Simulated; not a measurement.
# Co2O4H4, PBE +U: a self-consistent calculation at fixed positions

Program: an electronic-structure code (development build), plane waves with its own PAW datasets. The cell is a known structure type with other elements put in, at an estimated volume. It was generated, and needn't be a real material.

## Input

Lengths are in Å, energies in eV and positions fractional. Keys for the starting density, mixing and convergence are left out.

```yaml
crystal:
  lattice:
    - [3.05584255, 5.29289556, 0.0]
    - [-3.05585265, 0.0, 0.0]
    - [0.0, 0.0, 4.62793605]
  symmetry: { detect: false, time_reversal: true }
  atoms:
    - { symbol: Co, position: [0.0, 0.0, 0.0], spin: 3.0 }
    - { symbol: Co, position: [0.5, 0.0, 0.0], spin: 3.0 }
    - { symbol: O, position: [0.333335, 0.33334, 0.2203] }
    - { symbol: O, position: [0.833335, 0.33334, 0.2203] }
    - { symbol: O, position: [0.166665, 0.66666, 0.7797] }
    - { symbol: O, position: [0.666665, 0.66666, 0.7797] }
    - { symbol: H, position: [0.333335, 0.33334, 0.413] }
    - { symbol: H, position: [0.833335, 0.33334, 0.413] }
    - { symbol: H, position: [0.166665, 0.66666, 0.587] }
    - { symbol: H, position: [0.666665, 0.66666, 0.587] }
kpoints:
  mp_grid: { grid: [4, 7, 4], shift: [0.0, 0.5, 0.0] }
magnetization:
  spin_polarized: true
scf:
  occupations: { method: cold, width: 0.0222 }
  lower_state_search: standard
hamiltonian:
  pseudopotentials: { kind: paw }
  xc: pbe
  hubbard:
    projectors: all-electron-ortho-atomic
    sites:
      - { species: Co, l: d, u_eff: 4.27 }
      - { species: O, l: p, u_eff: 0.0 }
    v: [{ species: [Co, O], l: [d, p], v: 1.11, r_cut: 2.445 }]
basis:
  ecutwfc: 420
```

## Result

- Free energy: -12581.4979 eV per cell, -1258.1498 eV per atom (its zero depends on the PAW datasets)
- Energy extrapolated to zero smearing: -12581.4979 eV per cell
- Valence electrons: 62
- k-points at the start of the run: 58
- Spin: collinear
- Total spin moment of the cell: about 0.0 μB

Electrons near each atom are the smooth valence density's integral over a sphere (radii in Å: Co 1.39, O 0.95, H 0.66). The spheres may overlap, only waves up to 11 Å⁻¹ are summed, and the values aren't ionic charges. The spin moments are the program's own, from other spheres that don't overlap.

| Atom | Electrons | Spin moment, μB |
|---|---|---|
| Co 1 | 16.87 | 2.53 |
| Co 2 | 16.87 | -2.53 |
| O 3 | 6.00 | -0.02 |
| O 4 | 6.00 | 0.02 |
| O 5 | 6.00 | 0.02 |
| O 6 | 6.00 | -0.02 |
| H 7 | 1.29 | 0.00 |
| H 8 | 1.29 | 0.00 |
| H 9 | 1.29 | 0.00 |
| H 10 | 1.29 | 0.00 |

Long-wave Fourier components of the smooth valence density, as its integral over the cell times exp(-iG·r), in electrons:

| h k l | d, Å | Re | Im |
|---|---|---|---|
| 0 0 1 | 4.628 | 30.8 | 0.00 |
| 0 1 0 | 2.646 | 14.2 | 0.00 |
| 2 0 0 | 2.646 | 14.3 | 0.00 |
| 2 -1 0 | 2.646 | 14.2 | 0.00 |
| 0 0 2 | 2.314 | 8.18 | 0.00 |
| 0 1 1 | 2.297 | 7.58 | 0.00 |
| 0 1 -1 | 2.297 | 33.8 | 0.00 |
| 2 0 1 | 2.297 | 33.8 | 0.00 |
| 2 0 -1 | 2.297 | 7.75 | 0.00 |
| 2 -1 1 | 2.297 | 7.58 | 0.00 |
| 2 -1 -1 | 2.297 | 33.8 | 0.00 |
| 0 1 2 | 1.742 | 19.1 | 0.00 |
| 0 1 -2 | 1.742 | 23.5 | 0.00 |
| 2 0 2 | 1.742 | 23.3 | 0.00 |

This state isn't known to be the ground state.
